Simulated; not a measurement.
# Na2ZnPb, a composed functional: a self-consistent calculation at fixed positions

Program: an electronic-structure code (development build), plane waves with its own PAW datasets. The cell is a known structure type with other elements put in, then strained and with its atoms displaced. It was generated, and needn't be a real material.

## Input

Lengths are in Å, energies in eV and positions fractional. Keys for the starting density, mixing and convergence are left out.

```yaml
crystal:
  lattice:
    - [-0.102491, 3.840042, 3.55709]
    - [3.444768, -0.059471, 3.51407]
    - [3.311931, 3.664185, 0.073366]
  atoms:
    - { symbol: Na, position: [0.521107, 0.473959, 0.494701] }
    - { symbol: Zn, position: [0.707929, 0.735963, 0.816562] }
    - { symbol: Pb, position: [0.9665, 0.026019, 0.011487] }
    - { symbol: Na, position: [0.2022, 0.268459, 0.226768] }
kpoints:
  mp_grid: { grid: [4, 4, 5], shift: [0.5, 0.5, 0.5] }
magnetization:
  spin_polarized: false
scf:
  occupations: { method: cold, width: 0.2497 }
  lower_state_search: "off"
hamiltonian:
  pseudopotentials: { kind: paw }
  xc: { exchange: rpw86, correlation: lda }
basis:
  ecutwfc: 420
```

## Result

- Free energy: -18483.2976 eV per cell, -4620.8244 eV per atom (its zero depends on the PAW datasets)
- Energy extrapolated to zero smearing: -18483.2965 eV per cell
- Valence electrons: 44
- k-points at the start of the run: 40
- Spin: not polarised

Electrons near each atom are the smooth valence density's integral over a sphere (radii in Å: Na 1.40, Zn 1.40, Pb 1.40). The spheres may overlap, only waves up to 11 Å⁻¹ are summed, and the values aren't ionic charges.

| Atom | Electrons |
|---|---|
| Na 1 | 8.35 |
| Zn 2 | 11.13 |
| Pb 3 | 12.17 |
| Na 4 | 8.37 |

Long-wave Fourier components of the smooth valence density, as its integral over the cell times exp(-iG·r), in electrons:

| h k l | d, Å | Re | Im |
|---|---|---|---|
| 1 0 0 | 4.227 | 2.03 | 5.53 |
| 0 1 0 | 4.168 | 0.77 | -0.39 |
| 1 1 1 | 4.076 | -0.59 | -3.52 |
| 0 0 1 | 3.968 | 7.28 | 0.65 |
| 1 0 1 | 3.774 | 0.48 | -1.11 |
| 1 1 0 | 3.498 | 0.21 | -3.85 |
| 0 1 1 | 3.424 | -0.43 | 2.13 |
| 1 -1 0 | 2.623 | 25.3 | 4.38 |
| 2 1 1 | 2.608 | 25.1 | 5.94 |
| 0 1 -1 | 2.525 | 24.7 | 2.35 |
| 1 2 1 | 2.459 | 25.0 | 1.73 |
| 1 1 2 | 2.457 | 23.8 | -0.68 |
| 1 0 -1 | 2.434 | 23.2 | 6.21 |
| 2 0 1 | 2.301 | -3.93 | 0.39 |

This state isn't known to be the ground state.
